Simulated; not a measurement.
# NiHf2O2, a composed functional: a self-consistent calculation at fixed positions

Program: an electronic-structure code (development build), plane waves with its own PAW datasets. The cell is a known structure type with other elements put in, then strained and with its atoms displaced. It was generated, and needn't be a real material.

## Input

Lengths are in Å, energies in eV and positions fractional. Keys for the starting density, mixing and convergence are left out.

```yaml
crystal:
  lattice:
    - [-0.009191, 3.002601, -0.008925]
    - [4.08172, -0.01238, 0.007961]
    - [2.026665, 1.509604, -4.957591]
  atoms:
    - { symbol: Ni, position: [0.984484, 0.478588, 0.001683], spin: 2.0 }
    - { symbol: Hf, position: [0.298003, 0.799659, 0.406959], spin: 0.0 }
    - { symbol: Hf, position: [0.721232, 0.218688, 0.578158], spin: 0.0 }
    - { symbol: O, position: [0.354334, 0.336409, 0.295873], spin: 0.0 }
    - { symbol: O, position: [0.658794, 0.641346, 0.728147], spin: 0.0 }
kpoints:
  mp_grid: { grid: [6, 5, 4], shift: [0, 0, 0] }
magnetization:
  spin_polarized: true
scf:
  occupations: { method: fermi_dirac }
hamiltonian:
  pseudopotentials: { kind: paw }
  xc:
    exchange: pbe
    correlation: pbe
    exx: { coeff: 0.167, omega: 0.279 }
basis:
  ecutwfc: 420
```

## Result

- Free energy: -38414.5287 eV per cell, -7682.9057 eV per atom (its zero depends on the PAW datasets)
- Energy extrapolated to zero smearing: -38414.5071 eV per cell
- Valence electrons: 82
- k-points at the start of the run: 62
- Spin: collinear
- Total spin moment of the cell: about 1.1 μB

Electrons near each atom are the smooth valence density's integral over a sphere (radii in Å: Ni 1.38, Hf 1.40, O 0.95). The spheres may overlap, only waves up to 11 Å⁻¹ are summed, and the values aren't ionic charges. The spin moments are the program's own, from other spheres that don't overlap.

| Atom | Electrons | Spin moment, μB |
|---|---|---|
| Ni 1 | 17.73 | 1.01 |
| Hf 2 | 24.82 | 0.01 |
| Hf 3 | 24.88 | 0.00 |
| O 4 | 5.94 | 0.04 |
| O 5 | 5.84 | 0.04 |

Long-wave Fourier components of the smooth valence density, as its integral over the cell times exp(-iG·r), in electrons:

| h k l | d, Å | Re | Im |
|---|---|---|---|
| 0 0 1 | 4.957 | -24.1 | -1.77 |
| 0 1 0 | 3.779 | -10.4 | -2.95 |
| 0 1 1 | 3.769 | -10.3 | -1.94 |
| 1 0 1 | 2.878 | -2.18 | 1.95 |
| 1 0 0 | 2.869 | 0.48 | 2.03 |
| 0 1 -1 | 2.573 | -27.3 | 1.55 |
| 0 1 2 | 2.564 | -28.5 | -2.79 |
| 0 0 2 | 2.478 | 19.9 | 2.19 |
| 1 -1 0 | 2.426 | -34.1 | -0.33 |
| 1 1 1 | 2.412 | -33.5 | -0.91 |
| 1 0 2 | 2.229 | 37.6 | 0.43 |
| 1 0 -1 | 2.216 | 36.7 | -0.58 |
| 1 -1 1 | 2.185 | 10.1 | 1.79 |
| 1 -1 -1 | 2.173 | 10.4 | -0.76 |

This state isn't known to be the ground state.
